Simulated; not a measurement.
# Ru4O8Mg2, r2SCAN: a self-consistent calculation at fixed positions

Program: an electronic-structure code (development build), plane waves with its own PAW datasets. The cell is a known structure type with other elements put in, at an estimated volume. It was generated, and needn't be a real material.

## Input

Lengths are in Å, energies in eV and positions fractional. Keys for the starting density, mixing and convergence are left out.

```yaml
crystal:
  lattice:
    - [0.0, 4.271018, 4.271018]
    - [4.271018, 0.0, 4.271018]
    - [4.271018, 4.271018, 0.0]
  atoms:
    - { symbol: Ru, position: [0.625, 0.625, 0.625] }
    - { symbol: Ru, position: [0.125, 0.625, 0.625] }
    - { symbol: Ru, position: [0.625, 0.625, 0.125] }
    - { symbol: Ru, position: [0.625, 0.125, 0.625] }
    - { symbol: O, position: [0.38, 0.38, 0.38] }
    - { symbol: O, position: [0.39, 0.87, 0.87] }
    - { symbol: O, position: [0.38, 0.38, 0.86] }
    - { symbol: O, position: [0.87, 0.39, 0.87] }
    - { symbol: O, position: [0.86, 0.38, 0.38] }
    - { symbol: O, position: [0.87, 0.87, 0.87] }
    - { symbol: O, position: [0.38, 0.86, 0.38] }
    - { symbol: O, position: [0.87, 0.87, 0.39] }
    - { symbol: Mg, position: [0.0, 0.0, 0.0] }
    - { symbol: Mg, position: [0.25, 0.25, 0.25] }
kpoints:
  mp_grid: { grid: [4, 4, 4], shift: [0.0, 0.0, 0.0] }
magnetization:
  spin_polarized: false
scf:
  occupations: { method: fermi_dirac, width: 0.0111 }
  lower_state_search: "off"
hamiltonian:
  pseudopotentials: { kind: paw }
  xc: r2scan
basis:
  ecutwfc: 500
```

## Result

- Free energy: -31963.0125 eV per cell, -2283.0723 eV per atom (its zero depends on the PAW datasets)
- Energy extrapolated to zero smearing: -31963.0047 eV per cell
- Valence electrons: 132
- k-points at the start of the run: 8
- Spin: not polarised

Electrons near each atom are the smooth valence density's integral over a sphere (radii in Å: Ru 1.40, O 0.95, Mg 1.40). The spheres may overlap, only waves up to 11 Å⁻¹ are summed, and the values aren't ionic charges.

| Atom | Electrons |
|---|---|
| Ru 1 | 15.30 |
| Ru 2 | 15.30 |
| Ru 3 | 15.30 |
| Ru 4 | 15.30 |
| O 5 | 5.75 |
| O 6 | 5.75 |
| O 7 | 5.75 |
| O 8 | 5.75 |
| O 9 | 5.75 |
| O 10 | 5.75 |
| O 11 | 5.75 |
| O 12 | 5.75 |
| Mg 13 | 10.06 |
| Mg 14 | 10.06 |

Long-wave Fourier components of the smooth valence density, as its integral over the cell times exp(-iG·r), in electrons:

| h k l | d, Å | Re | Im |
|---|---|---|---|
| 0 0 1 | 4.932 | -11.3 | 11.3 |
| 0 1 0 | 4.932 | -11.3 | 11.3 |
| 1 0 0 | 4.932 | -11.3 | 11.3 |
| 1 1 1 | 4.932 | -11.3 | -11.3 |
| 1 2 1 | 3.020 | 14.3 | 0.00 |
| 2 1 1 | 3.020 | 14.3 | 0.00 |
| 0 1 -1 | 3.020 | 14.3 | 0.00 |
| 1 0 -1 | 3.020 | 14.3 | 0.00 |
| 1 1 2 | 3.020 | 14.3 | 0.00 |
| 1 -1 0 | 3.020 | 14.3 | 0.00 |
| 0 1 2 | 2.575 | 18.0 | 18.0 |
| 0 2 1 | 2.575 | 18.0 | 18.0 |
| 1 0 2 | 2.575 | 18.0 | 18.0 |
| 1 1 -1 | 2.575 | 18.0 | -18.0 |

This state isn't known to be the ground state.
